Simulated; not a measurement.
# Eu2In4As4, PBE: a self-consistent calculation at fixed positions

Program: an electronic-structure code (development build), plane waves with its own PAW datasets. The cell is strained, with displaced atoms. It was generated, and needn't be a real material.

## Input

Lengths are in Å, energies in eV and positions fractional. Keys for the starting density, mixing and convergence are left out.

```yaml
crystal:
  lattice:
    - [4.419191, 0.124043, -0.169215]
    - [-2.102171, 3.483921, 0.163819]
    - [-0.719591, 0.38896, 18.393056]
  atoms:
    - { symbol: Eu, position: [0.950453, 0.955339, 0.508721] }
    - { symbol: Eu, position: [0.989001, 0.019578, 0.988648] }
    - { symbol: In, position: [0.610522, 0.375532, 0.319436] }
    - { symbol: In, position: [0.398019, 0.703889, 0.827678] }
    - { symbol: In, position: [0.693803, 0.418312, 0.14494] }
    - { symbol: In, position: [0.4282, 0.762611, 0.671198] }
    - { symbol: As, position: [0.351664, 0.716131, 0.402476] }
    - { symbol: As, position: [0.63877, 0.275931, 0.867377] }
    - { symbol: As, position: [0.288134, 0.594672, 0.112816] }
    - { symbol: As, position: [0.702125, 0.254884, 0.604476] }
kpoints:
  mp_grid: { grid: [5, 5, 1], shift: [0.5, 0.0, 0.0] }
magnetization:
  spin_polarized: false
scf:
  occupations: { method: fermi_dirac }
  lower_state_search: "off"
hamiltonian:
  pseudopotentials: { kind: paw }
  xc: pbe
basis:
  ecutwfc: 420
```

## Result

- Free energy: -59335.6018 eV per cell, -5933.5602 eV per atom (its zero depends on the PAW datasets)
- Energy extrapolated to zero smearing: -59334.7015 eV per cell
- Valence electrons: 146
- k-points at the start of the run: 13
- Spin: not polarised

Electrons near each atom are the smooth valence density's integral over a sphere (radii in Å: Eu 1.40, In 1.40, As 1.40). The spheres may overlap, only waves up to 11 Å⁻¹ are summed, and the values aren't ionic charges.

| Atom | Electrons |
|---|---|
| Eu 1 | 14.74 |
| Eu 2 | 14.71 |
| In 3 | 11.33 |
| In 4 | 11.78 |
| In 5 | 11.67 |
| In 6 | 11.76 |
| As 7 | 14.03 |
| As 8 | 14.43 |
| As 9 | 14.34 |
| As 10 | 14.53 |

Long-wave Fourier components of the smooth valence density, as the integral over the cell of the density times exp(-iG·r), in electrons:

| h k l | d, Å | Re | Im |
|---|---|---|---|
| 0 0 1 | 18.337 | -0.34 | 4.78 |
| 0 0 2 | 9.168 | 16.2 | -2.29 |
| 0 0 3 | 6.112 | -8.66 | -2.29 |
| 0 0 4 | 4.584 | -37.8 | -8.66 |
| 1 0 0 | 3.845 | -23.6 | 8.69 |
| 1 0 -1 | 3.797 | 9.39 | 0.77 |
| 1 0 1 | 3.731 | -2.86 | -9.56 |
| 0 0 5 | 3.667 | -2.39 | -0.63 |
| 1 -1 0 | 3.640 | -15.4 | 7.81 |
| 1 -1 -1 | 3.634 | 14.3 | 8.61 |
| 1 0 -2 | 3.603 | 27.3 | 9.48 |
| 0 1 0 | 3.539 | -7.71 | 3.10 |
| 1 -1 1 | 3.511 | -2.29 | -11.1 |
| 0 1 1 | 3.505 | -7.44 | 9.58 |

This state isn't known to be the ground state. Spin polarisation was switched off, and a magnetic state may lie much lower.
